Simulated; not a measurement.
# Ga2Na2P4Pb4, PBE: a self-consistent calculation at fixed positions

Program: an electronic-structure code (development build), plane waves with its own PAW datasets. The cell is a known structure type with other elements put in, then strained and with its atoms displaced. It was generated, and needn't be a real material.

## Input

Lengths are in Å, energies in eV and positions fractional. Keys for the starting density, mixing and convergence are left out.

```yaml
crystal:
  lattice:
    - [-0.098832, -0.050109, 6.168594]
    - [6.496873, -0.13878, -0.102106]
    - [3.145809, 6.820952, -3.192066]
  atoms:
    - { symbol: Ga, position: [0.768414, 0.51572, 0.003618] }
    - { symbol: Ga, position: [0.258466, 0.477093, 0.996282] }
    - { symbol: Na, position: [0.259935, 0.002041, 0.992441] }
    - { symbol: Na, position: [0.741196, 0.998919, 0.99887] }
    - { symbol: P, position: [0.5973, 0.610923, 0.182547] }
    - { symbol: P, position: [0.405333, 0.397441, 0.824467] }
    - { symbol: P, position: [0.882357, 0.814693, 0.787164] }
    - { symbol: P, position: [0.080473, 0.196921, 0.190845] }
    - { symbol: Pb, position: [0.828026, 0.432964, 0.629209] }
    - { symbol: Pb, position: [0.154596, 0.580561, 0.328502] }
    - { symbol: Pb, position: [0.681, 0.070513, 0.350223] }
    - { symbol: Pb, position: [0.332567, 0.936289, 0.654591] }
kpoints:
  mp_grid: { grid: [3, 3, 3], shift: [0.5, 0.5, 0.5] }
magnetization:
  spin_polarized: false
scf:
  occupations: { method: fermi_dirac }
  lower_state_search: "off"
hamiltonian:
  pseudopotentials: { kind: paw }
  xc: pbe
basis:
  ecutwfc: 420
```

## Result

- Free energy: -61186.3910 eV per cell, -5098.8659 eV per atom (its zero depends on the PAW datasets)
- Energy extrapolated to zero smearing: -61186.3111 eV per cell
- Valence electrons: 120
- k-points at the start of the run: 14
- Spin: not polarised

Electrons near each atom are the smooth valence density's integral over a sphere (radii in Å: Ga 1.40, Na 1.40, P 1.39, Pb 1.40). The spheres may overlap, only waves up to 11 Å⁻¹ are summed, and the values aren't ionic charges.

| Atom | Electrons |
|---|---|
| Ga 1 | 12.36 |
| Ga 2 | 12.36 |
| Na 3 | 8.44 |
| Na 4 | 8.48 |
| P 5 | 4.49 |
| P 6 | 4.60 |
| P 7 | 4.37 |
| P 8 | 4.43 |
| Pb 9 | 11.89 |
| Pb 10 | 11.90 |
| Pb 11 | 11.89 |
| Pb 12 | 11.87 |

Long-wave Fourier components of the smooth valence density, as its integral over the cell times exp(-iG·r), in electrons:

| h k l | d, Å | Re | Im |
|---|---|---|---|
| 0 0 1 | 6.860 | 18.4 | -1.10 |
| 0 1 0 | 5.969 | -9.75 | -0.09 |
| 0 1 1 | 5.769 | -10.5 | 2.14 |
| 1 0 -1 | 5.661 | -3.29 | -0.17 |
| 1 0 0 | 5.588 | 0.98 | 1.79 |
| 1 -1 -1 | 4.544 | 2.14 | -0.35 |
| 1 1 0 | 4.400 | -6.73 | 0.09 |
| 1 -1 0 | 3.820 | -18.8 | -0.60 |
| 0 1 -1 | 3.818 | -5.73 | -1.90 |
| 1 1 -1 | 3.776 | -22.0 | 2.55 |
| 1 -1 -2 | 3.757 | 21.7 | -2.76 |
| 1 0 -2 | 3.704 | -2.42 | 3.61 |
| 0 1 2 | 3.663 | -5.71 | -1.13 |
| 1 0 1 | 3.643 | -0.09 | -4.72 |

This state isn't known to be the ground state.
